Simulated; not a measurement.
# Lu4O5FK, r2SCAN: a self-consistent calculation at fixed positions

Program: an electronic-structure code (development build), plane waves with its own PAW datasets. The cell is a known structure type with other elements put in, at an estimated volume. It was generated, and needn't be a real material.

## Input

Lengths are in Å, energies in eV and positions fractional. Keys for the starting density, mixing and convergence are left out.

```yaml
crystal:
  lattice:
    - [4.409693, 0.0, 0.0]
    - [0.0, 4.409693, 0.0]
    - [0.0, 0.0, 8.890494]
  atoms:
    - { symbol: Lu, position: [0.5, 0.0, 0.0] }
    - { symbol: Lu, position: [0.0, 0.5, 0.0] }
    - { symbol: O, position: [0.0, 0.0, 0.0] }
    - { symbol: Lu, position: [0.5, 0.5, 0.2396] }
    - { symbol: Lu, position: [0.5, 0.5, 0.7604] }
    - { symbol: F, position: [0.5, 0.5, 0.5] }
    - { symbol: O, position: [0.0, 0.5, 0.252] }
    - { symbol: O, position: [0.5, 0.0, 0.252] }
    - { symbol: O, position: [0.0, 0.5, 0.748] }
    - { symbol: O, position: [0.5, 0.0, 0.748] }
    - { symbol: K, position: [0.0, 0.0, 0.5] }
kpoints:
  mp_grid: { grid: [4, 4, 2], shift: [0.5, 0.5, 0.0] }
magnetization:
  spin_polarized: false
scf:
  occupations: { method: fermi_dirac }
  lower_state_search: "off"
hamiltonian:
  pseudopotentials: { kind: paw }
  xc: r2scan
basis:
  ecutwfc: 500
```

## Result

- Free energy: -64184.9676 eV per cell, -5834.9971 eV per atom (its zero depends on the PAW datasets)
- Energy extrapolated to zero smearing: -64184.9665 eV per cell
- Valence electrons: 146
- k-points at the start of the run: 6
- Spin: not polarised

Electrons near each atom are the smooth valence density's integral over a sphere (radii in Å: Lu 1.40, O 0.95, F 0.96, K 1.40). The spheres may overlap, only waves up to 11 Å⁻¹ are summed, and the values aren't ionic charges.

| Atom | Electrons |
|---|---|
| Lu 1 | 23.26 |
| Lu 2 | 23.26 |
| O 3 | 5.79 |
| Lu 4 | 23.12 |
| Lu 5 | 23.12 |
| F 6 | 6.72 |
| O 7 | 5.70 |
| O 8 | 5.70 |
| O 9 | 5.70 |
| O 10 | 5.70 |
| K 11 | 7.78 |

Long-wave Fourier components of the smooth valence density, as its integral over the cell times exp(-iG·r), in electrons:

| h k l | d, Å | Re | Im |
|---|---|---|---|
| 0 0 1 | 8.890 | 40.7 | 0.00 |
| 0 0 2 | 4.445 | -3.12 | 0.00 |
| 0 1 0 | 4.410 | -35.1 | 0.00 |
| 1 0 0 | 4.410 | -35.1 | 0.00 |
| 0 1 1 | 3.950 | 2.47 | 0.00 |
| 0 1 -1 | 3.950 | 2.47 | 0.00 |
| 1 0 1 | 3.950 | 2.47 | 0.00 |
| 1 0 -1 | 3.950 | 2.47 | 0.00 |
| 0 1 2 | 3.131 | 38.9 | 0.00 |
| 0 1 -2 | 3.131 | 38.9 | 0.00 |
| 1 0 2 | 3.131 | 38.9 | 0.00 |
| 1 0 -2 | 3.131 | 38.9 | 0.00 |
| 1 1 0 | 3.118 | -3.16 | 0.00 |
| 1 -1 0 | 3.118 | -3.16 | 0.00 |

This state isn't known to be the ground state.
